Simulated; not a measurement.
# Co2, r2SCAN +U: a self-consistent calculation at fixed positions

Program: an electronic-structure code (development build), plane waves with its own PAW datasets. The cell is a known structure type with other elements put in, at an estimated volume. It was generated, and needn't be a real material.

## Input

Lengths are in Å, energies in eV and positions fractional. Keys for the starting density, mixing and convergence are left out.

```yaml
crystal:
  lattice:
    - [0.0, 1.846264, 1.846264]
    - [1.846264, 0.0, 1.846264]
    - [3.692528, 3.692528, 0.0]
  atoms:
    - { symbol: Co, position: [0.0, 0.0, 0.0], spin: 3.0 }
    - { symbol: Co, position: [0.0, 0.0, 0.5], spin: 3.0 }
kpoints:
  mp_grid: { grid: [8, 8, 4], shift: [0.0, 0.0, 0.5] }
magnetization:
  spin_polarized: true
scf:
  occupations: { method: fermi_dirac, width: 0.0874 }
hamiltonian:
  pseudopotentials: { kind: paw }
  xc: r2scan
  hubbard:
    projectors: all-electron-ortho-atomic
    sites: [{ species: Co, l: d, u_eff: 2.69 }]
basis:
  ecutwfc: 500
```

## Result

- Free energy: -10260.4428 eV per cell, -5130.2214 eV per atom (its zero depends on the PAW datasets)
- Energy extrapolated to zero smearing: -10260.4327 eV per cell
- Valence electrons: 34
- k-points at the start of the run: 128 (the crystal's symmetry wasn't imposed)
- Spin: collinear
- Total spin moment of the cell: about 4.0 μB

Electrons near each atom are the smooth valence density's integral over a sphere (radii in Å: Co 1.39). The spheres may overlap, only waves up to 11 Å⁻¹ are summed, and the values aren't ionic charges. The spin moments are the program's own, from other spheres that don't overlap.

| Atom | Electrons | Spin moment, μB |
|---|---|---|
| Co 1 | 16.60 | 2.01 |
| Co 2 | 16.60 | 2.01 |

Long-wave Fourier components of the smooth valence density, as its integral over the cell times exp(-iG·r), in electrons:

| h k l | d, Å | Re | Im |
|---|---|---|---|
| 1 0 0 | 2.132 | 20.2 | 0.00 |
| 0 0 2 | 2.132 | 20.2 | 0.00 |
| 0 1 0 | 2.132 | 20.2 | 0.00 |
| 1 1 2 | 2.132 | 20.2 | 0.00 |
| 1 0 2 | 1.846 | 17.8 | 0.00 |
| 1 1 0 | 1.846 | 17.8 | 0.00 |
| 0 1 2 | 1.846 | 17.8 | 0.00 |
| 0 1 -2 | 1.306 | 11.9 | 0.00 |
| 1 0 -2 | 1.306 | 11.8 | 0.00 |
| 1 -1 0 | 1.306 | 11.7 | 0.00 |
| 2 1 2 | 1.306 | 11.8 | 0.00 |
| 1 1 4 | 1.306 | 11.8 | 0.00 |
| 1 2 2 | 1.306 | 11.9 | 0.00 |
| 1 0 4 | 1.113 | 8.90 | 0.00 |

This state isn't known to be the ground state.
